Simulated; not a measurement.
# RbBH4, PBE: a self-consistent calculation at fixed positions

Program: an electronic-structure code (development build), plane waves with its own PAW datasets. The cell is strained, with displaced atoms. It was generated, and needn't be a real material.

## Input

Lengths are in Å, energies in eV and positions fractional. Keys for the starting density, mixing and convergence are left out.

```yaml
crystal:
  lattice:
    - [2.664609, 2.541901, 0.021452]
    - [2.646138, -2.522589, 0.039953]
    - [-0.044725, 0.014089, -3.846896]
  atoms:
    - { symbol: Rb, position: [0.014557, 0.050632, 0.987955] }
    - { symbol: B, position: [0.48668, 0.503643, 0.527418] }
    - { symbol: H, position: [0.495459, 0.24017, 0.690483] }
    - { symbol: H, position: [0.492248, 0.751819, 0.644201] }
    - { symbol: H, position: [0.244657, 0.516849, 0.317905] }
    - { symbol: H, position: [0.728143, 0.477145, 0.333459] }
kpoints:
  mp_grid: { grid: [5, 5, 5], shift: [0.5, 0.0, 0.0] }
magnetization:
  spin_polarized: false
scf:
  occupations: { method: fermi_dirac }
  lower_state_search: "off"
hamiltonian:
  pseudopotentials: { kind: paw }
  xc: pbe
basis:
  ecutwfc: 420
```

## Result

- Free energy: -3486.7646 eV per cell, -581.1274 eV per atom (its zero depends on the PAW datasets)
- Energy extrapolated to zero smearing: -3486.7646 eV per cell
- Valence electrons: 16
- k-points at the start of the run: 63
- Spin: not polarised

Electrons near each atom are the smooth valence density's integral over a sphere (radii in Å: Rb 1.40, B 1.15, H 0.66). The spheres may overlap, only waves up to 11 Å⁻¹ are summed, and the values aren't ionic charges.

| Atom | Electrons |
|---|---|
| Rb 1 | 7.58 |
| B 2 | 4.08 |
| H 3 | 0.85 |
| H 4 | 0.98 |
| H 5 | 0.82 |
| H 6 | 0.84 |

Long-wave Fourier components of the smooth valence density, as its integral over the cell times exp(-iG·r), in electrons:

| h k l | d, Å | Re | Im |
|---|---|---|---|
| 0 0 1 | 3.846 | 1.83 | 0.70 |
| 1 0 0 | 3.678 | 1.55 | -0.71 |
| 0 1 0 | 3.651 | 1.41 | -1.60 |
| 0 1 -1 | 2.677 | 5.07 | -2.56 |
| 1 0 -1 | 2.673 | 5.35 | 0.80 |
| 1 1 0 | 2.655 | 4.70 | -1.31 |
| 1 0 1 | 2.644 | 5.38 | -1.29 |
| 0 1 1 | 2.620 | 5.16 | -0.01 |
| 1 -1 0 | 2.532 | 4.17 | 0.85 |
| 1 1 -1 | 2.209 | 1.34 | -0.93 |
| 1 1 1 | 2.162 | 1.38 | -0.66 |
| 1 -1 1 | 2.122 | 1.57 | 0.65 |
| 1 -1 -1 | 2.108 | 1.50 | 0.00 |
| 0 0 2 | 1.923 | 1.13 | 0.05 |

This state isn't known to be the ground state.
